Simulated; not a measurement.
# O4Zr2, HSE06: a self-consistent calculation at fixed positions

Program: an electronic-structure code (development build), plane waves with its own PAW datasets. The cell matches entry 1525705 of the Crystallography Open Database, at 1.000 times its volume per atom.

## Input

Lengths are in Å, energies in eV and positions fractional. Keys for the starting density, mixing and convergence are left out.

```yaml
crystal:
  lattice:
    - [3.5781, 0.0, 0.0]
    - [0.0, 3.5781, 0.0]
    - [0.0, 0.0, 5.1623]
  atoms:
    - { symbol: O, position: [0.0, 0.5, 0.0484] }
    - { symbol: O, position: [0.0, 0.5, 0.5484] }
    - { symbol: O, position: [0.5, 0.0, 0.4516] }
    - { symbol: O, position: [0.5, 0.0, 0.9516] }
    - { symbol: Zr, position: [0.0, 0.0, 0.0] }
    - { symbol: Zr, position: [0.5, 0.5, 0.5] }
kpoints:
  mp_grid: { grid: [3, 3, 2], shift: [0, 0, 0] }
magnetization:
  spin_polarized: false
scf:
  occupations: { method: fermi_dirac }
hamiltonian:
  pseudopotentials: { kind: paw }
  xc: hse06
basis:
  ecutwfc: 420
```

## Result

The hybrid ran on the mesh above. Its free energy and density were then corrected to a 5×5×4 mesh, by adding the change that a PBE run showed between the two meshes.

- Free energy: -10642.3049 eV per cell, -1773.7175 eV per atom (its zero depends on the PAW datasets)
- Valence electrons: 48
- k-points at the start of the run: 6
- Spin: not polarised

Electrons near each atom are the smooth valence density's integral over a sphere (radii in Å: O 0.95, Zr 1.40). The spheres may overlap, only waves up to 11 Å⁻¹ are summed, and the values aren't ionic charges.

| Atom | Electrons |
|---|---|
| O 1 | 6.07 |
| O 2 | 6.07 |
| O 3 | 6.07 |
| O 4 | 6.07 |
| Zr 5 | 11.98 |
| Zr 6 | 11.98 |

Long-wave Fourier components of the smooth valence density, as its integral over the cell times exp(-iG·r), in electrons:

| h k l | d, Å | Re | Im |
|---|---|---|---|
| 0 1 1 | 2.941 | 11.6 | 0.00 |
| 0 1 -1 | 2.941 | 11.6 | 0.00 |
| 1 0 1 | 2.941 | 11.6 | 0.00 |
| 1 0 -1 | 2.941 | 11.6 | 0.00 |
| 0 0 2 | 2.581 | 23.9 | 0.00 |
| 1 1 0 | 2.530 | -6.82 | 0.00 |
| 1 -1 0 | 2.530 | -6.82 | 0.00 |
| 0 1 2 | 2.093 | 0.00 | 7.61 |
| 0 1 -2 | 2.093 | 0.00 | -7.61 |
| 1 0 2 | 2.093 | 0.00 | -7.61 |
| 1 0 -2 | 2.093 | 0.00 | 7.61 |
| 1 1 2 | 1.807 | -3.52 | 0.00 |
| 1 1 -2 | 1.807 | -3.52 | 0.00 |
| 1 -1 2 | 1.807 | -3.52 | 0.00 |

This state isn't known to be the ground state.
